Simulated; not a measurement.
# Si2S2La2, a composed functional: a self-consistent calculation at fixed positions

Program: an electronic-structure code (development build), plane waves with its own PAW datasets. The cell is a known structure type with other elements put in, at an estimated volume. It was generated, and needn't be a real material.

## Input

Lengths are in Å, energies in eV and positions fractional. Keys for the starting density, mixing and convergence are left out.

```yaml
crystal:
  lattice:
    - [3.807386, 0.0, 0.0]
    - [0.0, 3.807386, 0.0]
    - [0.0, 0.0, 8.65315]
  atoms:
    - { symbol: Si, position: [0.0, 0.0, 0.0] }
    - { symbol: Si, position: [0.5, 0.5, 0.0] }
    - { symbol: S, position: [0.0, 0.5, 0.615] }
    - { symbol: S, position: [0.5, 0.0, 0.385] }
    - { symbol: La, position: [0.0, 0.5, 0.269] }
    - { symbol: La, position: [0.5, 0.0, 0.731] }
kpoints:
  mp_grid: { grid: [3, 3, 1], shift: [0, 0, 0] }
magnetization:
  spin_polarized: false
scf:
  occupations: { method: fermi_dirac }
hamiltonian:
  pseudopotentials: { kind: paw }
  xc:
    exchange: pbe
    correlation: pbe
    exx: [{ coeff: 0.353, omega: 0.411 }, { coeff: 0.102 }]
basis:
  ecutwfc: 420
```

## Result

The hybrid ran on the mesh above. Its free energy and density were then corrected to a 5×5×2 mesh, by adding the change that a PBE run showed between the two meshes.

- Free energy: -15597.2528 eV per cell, -2599.5421 eV per atom (its zero depends on the PAW datasets)
- Valence electrons: 42
- k-points at the start of the run: 3
- Spin: not polarised

Electrons near each atom are the smooth valence density's integral over a sphere (radii in Å: Si 1.40, S 1.32, La 1.40). The spheres may overlap, only waves up to 11 Å⁻¹ are summed, and the values aren't ionic charges.

| Atom | Electrons |
|---|---|
| Si 1 | 3.29 |
| Si 2 | 3.29 |
| S 3 | 5.43 |
| S 4 | 5.43 |
| La 5 | 8.28 |
| La 6 | 8.28 |

Long-wave Fourier components of the smooth valence density, as its integral over the cell times exp(-iG·r), in electrons:

| h k l | d, Å | Re | Im |
|---|---|---|---|
| 0 0 1 | 8.653 | -3.64 | 0.00 |
| 0 0 2 | 4.327 | -7.19 | 0.00 |
| 0 1 1 | 3.485 | 0.00 | 5.48 |
| 0 1 -1 | 3.485 | 0.00 | -5.48 |
| 1 0 1 | 3.485 | 0.00 | -5.48 |
| 1 0 -1 | 3.485 | 0.00 | 5.48 |
| 0 0 3 | 2.884 | 7.19 | 0.00 |
| 0 1 2 | 2.858 | 0.00 | 3.15 |
| 0 1 -2 | 2.858 | 0.00 | -3.15 |
| 1 0 2 | 2.858 | 0.00 | -3.15 |
| 1 0 -2 | 2.858 | 0.00 | 3.15 |
| 1 1 0 | 2.692 | -9.40 | 0.00 |
| 1 -1 0 | 2.692 | -9.40 | 0.00 |
| 1 1 1 | 2.571 | 4.72 | 0.00 |

This state isn't known to be the ground state.
